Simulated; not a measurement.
# K4Ge2As4, PBE: a self-consistent calculation at fixed positions

Program: an electronic-structure code (development build), plane waves with its own PAW datasets. The cell matches entry 1008520 of the Crystallography Open Database, at 0.985 times its volume per atom.

## Input

Lengths are in Å, energies in eV and positions fractional. Keys for the starting density, mixing and convergence are left out.

```yaml
crystal:
  lattice:
    - [0.0, 0.0, 6.515388]
    - [6.6129, -3.496499, 3.257694]
    - [6.6129, 3.496499, -3.257694]
  atoms:
    - { symbol: K, position: [0.337, 0.0186, 0.6926] }
    - { symbol: K, position: [0.663, 0.9814, 0.3074] }
    - { symbol: K, position: [0.163, 0.6926, 0.0186] }
    - { symbol: K, position: [0.837, 0.3074, 0.9814] }
    - { symbol: Ge, position: [0.25, 0.5, 0.5] }
    - { symbol: Ge, position: [0.75, 0.5, 0.5] }
    - { symbol: As, position: [0.3269, 0.7761, 0.4299] }
    - { symbol: As, position: [0.6731, 0.2239, 0.5701] }
    - { symbol: As, position: [0.1731, 0.4299, 0.7761] }
    - { symbol: As, position: [0.8269, 0.5701, 0.2239] }
kpoints:
  mp_grid: { grid: [4, 3, 3], shift: [0.0, 0.0, 0.0] }
magnetization:
  spin_polarized: false
scf:
  occupations: { method: fermi_dirac }
  lower_state_search: "off"
hamiltonian:
  pseudopotentials: { kind: paw }
  xc: pbe
basis:
  ecutwfc: 420
```

## Result

- Free energy: -34169.6179 eV per cell, -3416.9618 eV per atom (its zero depends on the PAW datasets)
- Energy extrapolated to zero smearing: -34169.6158 eV per cell
- Valence electrons: 124
- k-points at the start of the run: 14
- Spin: not polarised

Electrons near each atom are the smooth valence density's integral over a sphere (radii in Å: K 1.40, Ge 1.40, As 1.40). The spheres may overlap, only waves up to 11 Å⁻¹ are summed, and the values aren't ionic charges.

| Atom | Electrons |
|---|---|
| K 1 | 7.82 |
| K 2 | 7.82 |
| K 3 | 7.82 |
| K 4 | 7.82 |
| Ge 5 | 13.13 |
| Ge 6 | 13.13 |
| As 7 | 14.14 |
| As 8 | 14.14 |
| As 9 | 14.14 |
| As 10 | 14.14 |

Long-wave Fourier components of the smooth valence density, as its integral over the cell times exp(-iG·r), in electrons:

| h k l | d, Å | Re | Im |
|---|---|---|---|
| 0 1 1 | 6.613 | 33.1 | 0.00 |
| 0 0 1 | 6.182 | -35.6 | 0.00 |
| 0 1 0 | 6.182 | -35.6 | 0.00 |
| 1 0 -2 | 3.867 | -19.6 | 0.00 |
| 1 1 1 | 3.867 | -19.6 | 0.00 |
| 1 2 0 | 3.867 | 19.6 | 0.00 |
| 1 -1 -1 | 3.867 | 19.6 | 0.00 |
| 0 1 2 | 3.729 | -24.7 | 0.00 |
| 0 2 1 | 3.729 | -24.7 | 0.00 |
| 0 1 -1 | 3.497 | -14.7 | 0.00 |
| 0 2 2 | 3.306 | -35.4 | 0.00 |
| 2 1 -1 | 3.258 | 44.7 | 0.00 |
| 0 0 2 | 3.091 | 15.2 | 0.00 |
| 0 2 0 | 3.091 | 15.2 | 0.00 |

This state isn't known to be the ground state.
